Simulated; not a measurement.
# Si4Cl4, PBE: a self-consistent calculation at fixed positions

Program: an electronic-structure code (development build), plane waves with its own PAW datasets. The cell is a known structure type with other elements put in, then strained and with its atoms displaced. It was generated, and needn't be a real material.

## Input

Lengths are in Å, energies in eV and positions fractional. Keys for the starting density, mixing and convergence are left out.

```yaml
crystal:
  lattice:
    - [5.593272, -0.010486, -0.035839]
    - [0.050042, 5.742121, 0.077432]
    - [0.02458, 0.139169, 5.573579]
  atoms:
    - { symbol: Si, position: [0.025311, 0.003898, 0.998375] }
    - { symbol: Si, position: [0.48469, 0.432418, 0.021904] }
    - { symbol: Si, position: [0.950689, 0.513303, 0.508606] }
    - { symbol: Si, position: [0.452146, 0.952854, 0.498182] }
    - { symbol: Cl, position: [0.486446, 0.525128, 0.479172] }
    - { symbol: Cl, position: [0.947968, 0.988004, 0.494664] }
    - { symbol: Cl, position: [0.499486, 0.964997, 0.925751] }
    - { symbol: Cl, position: [0.944366, 0.523244, 0.969965] }
kpoints:
  mp_grid: { grid: [3, 3, 3], shift: [0.0, 0.5, 0.0] }
magnetization:
  spin_polarized: false
scf:
  occupations: { method: fermi_dirac }
  lower_state_search: "off"
hamiltonian:
  pseudopotentials: { kind: paw }
  xc: pbe
basis:
  ecutwfc: 420
```

## Result

- Free energy: -6856.2910 eV per cell, -857.0364 eV per atom (its zero depends on the PAW datasets)
- Energy extrapolated to zero smearing: -6856.1981 eV per cell
- Valence electrons: 44
- k-points at the start of the run: 14
- Spin: not polarised

Electrons near each atom are the smooth valence density's integral over a sphere (radii in Å: Si 1.40, Cl 1.28). The spheres may overlap, only waves up to 11 Å⁻¹ are summed, and the values aren't ionic charges.

| Atom | Electrons |
|---|---|
| Si 1 | 2.66 |
| Si 2 | 2.70 |
| Si 3 | 2.72 |
| Si 4 | 2.82 |
| Cl 5 | 6.18 |
| Cl 6 | 6.14 |
| Cl 7 | 6.19 |
| Cl 8 | 6.15 |

Long-wave Fourier components of the smooth valence density, as its integral over the cell times exp(-iG·r), in electrons:

| h k l | d, Å | Re | Im |
|---|---|---|---|
| 0 1 0 | 5.739 | 0.14 | 3.20 |
| 1 0 0 | 5.593 | -0.62 | 2.59 |
| 0 0 1 | 5.571 | -0.63 | 2.43 |
| 0 1 1 | 4.077 | -1.00 | 0.79 |
| 1 1 0 | 4.019 | -0.08 | -1.29 |
| 1 -1 0 | 3.992 | 0.41 | -0.41 |
| 1 0 -1 | 3.952 | 0.68 | 0.42 |
| 1 0 1 | 3.943 | -0.08 | -0.45 |
| 0 1 -1 | 3.922 | 0.24 | -2.58 |
| 1 1 1 | 3.299 | -9.43 | -4.63 |
| 1 -1 -1 | 3.289 | -9.48 | 0.10 |
| 1 1 -1 | 3.221 | -10.6 | 1.64 |
| 1 -1 1 | 3.202 | -9.33 | -5.91 |
| 0 2 0 | 2.869 | 15.1 | 0.77 |

This state isn't known to be the ground state.
